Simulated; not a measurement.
# Ni8Cd2Ho2, r2SCAN: a self-consistent calculation at fixed positions

Program: an electronic-structure code (development build), plane waves with its own PAW datasets. The cell is a known structure type with other elements put in, at an estimated volume. It was generated, and needn't be a real material.

## Input

Lengths are in Å, energies in eV and positions fractional. Keys for the starting density, mixing and convergence are left out.

```yaml
crystal:
  lattice:
    - [3.51702794, 3.51702794, 7.03405589]
    - [7.03405589, 3.51702794, 3.51702794]
    - [3.51702794, 7.03405589, 3.51702794]
  atoms:
    - { symbol: Ni, position: [0.187115, 0.187115, 0.187115], spin: 2.0 }
    - { symbol: Ni, position: [0.687115, 0.687115, 0.687115], spin: -2.0 }
    - { symbol: Ni, position: [0.438655, 0.935575, 0.438655], spin: 2.0 }
    - { symbol: Ni, position: [0.938655, 0.435575, 0.938655], spin: -2.0 }
    - { symbol: Ni, position: [0.435575, 0.938655, 0.938655], spin: 2.0 }
    - { symbol: Ni, position: [0.935575, 0.438655, 0.438655], spin: -2.0 }
    - { symbol: Ni, position: [0.438655, 0.438655, 0.935575], spin: 2.0 }
    - { symbol: Ni, position: [0.938655, 0.938655, 0.435575], spin: -2.0 }
    - { symbol: Cd, position: [0.0, 0.0, 0.0], spin: 0.0 }
    - { symbol: Cd, position: [0.5, 0.5, 0.5], spin: 0.0 }
    - { symbol: Ho, position: [0.375, 0.375, 0.375], spin: 4.0 }
    - { symbol: Ho, position: [0.875, 0.875, 0.875], spin: -4.0 }
kpoints:
  mp_grid: { grid: [4, 4, 4], shift: [0.0, 0.0, 0.0] }
magnetization:
  spin_polarized: true
scf:
  occupations: { method: fermi_dirac }
hamiltonian:
  pseudopotentials: { kind: paw }
  xc: r2scan
basis:
  ecutwfc: 500
```

## Result

- Free energy: -85966.5875 eV per cell, -7163.8823 eV per atom (its zero depends on the PAW datasets)
- Energy extrapolated to zero smearing: -85966.4529 eV per cell
- Valence electrons: 226
- k-points at the start of the run: 24
- Spin: collinear

Electrons near each atom are the smooth valence density's integral over a sphere (radii in Å: Ni 1.38, Cd 1.40, Ho 1.40). The spheres may overlap, only waves up to 11 Å⁻¹ are summed, and the values aren't ionic charges. The spin moments are the program's own, from other spheres that don't overlap.

| Atom | Electrons | Spin moment, μB |
|---|---|---|
| Ni 1 | 17.81 | 0.01 |
| Ni 2 | 17.81 | -0.01 |
| Ni 3 | 17.81 | 0.00 |
| Ni 4 | 17.81 | 0.00 |
| Ni 5 | 17.81 | 0.01 |
| Ni 6 | 17.81 | -0.01 |
| Ni 7 | 17.81 | 0.00 |
| Ni 8 | 17.81 | 0.00 |
| Cd 9 | 18.75 | 0.00 |
| Cd 10 | 18.75 | 0.00 |
| Ho 11 | 18.78 | 3.98 |
| Ho 12 | 18.78 | -3.98 |

Long-wave Fourier components of the smooth valence density, as its integral over the cell times exp(-iG·r), in electrons:

| h k l | d, Å | Re | Im |
|---|---|---|---|
| 0 1 1 | 4.061 | -11.1 | -12.1 |
| 1 1 0 | 4.061 | -11.1 | -12.1 |
| 1 0 1 | 4.061 | -11.1 | -12.1 |
| 2 2 2 | 4.061 | -11.1 | 12.1 |
| 1 1 2 | 3.517 | -1.13 | 0.00 |
| 1 2 1 | 3.517 | -1.13 | 0.00 |
| 2 1 1 | 3.517 | -1.13 | -0.01 |
| 0 1 -1 | 2.487 | 46.3 | 0.00 |
| 1 0 -1 | 2.487 | 46.3 | 0.00 |
| 1 -1 0 | 2.487 | 46.3 | 0.00 |
| 2 3 3 | 2.487 | 46.3 | 0.00 |
| 3 2 3 | 2.487 | 46.3 | 0.00 |
| 3 3 2 | 2.487 | 46.3 | 0.00 |
| 0 0 2 | 2.121 | 51.0 | 50.7 |

This state isn't known to be the ground state. An open f shell has many self-consistent states, and a run often ends in a higher one.
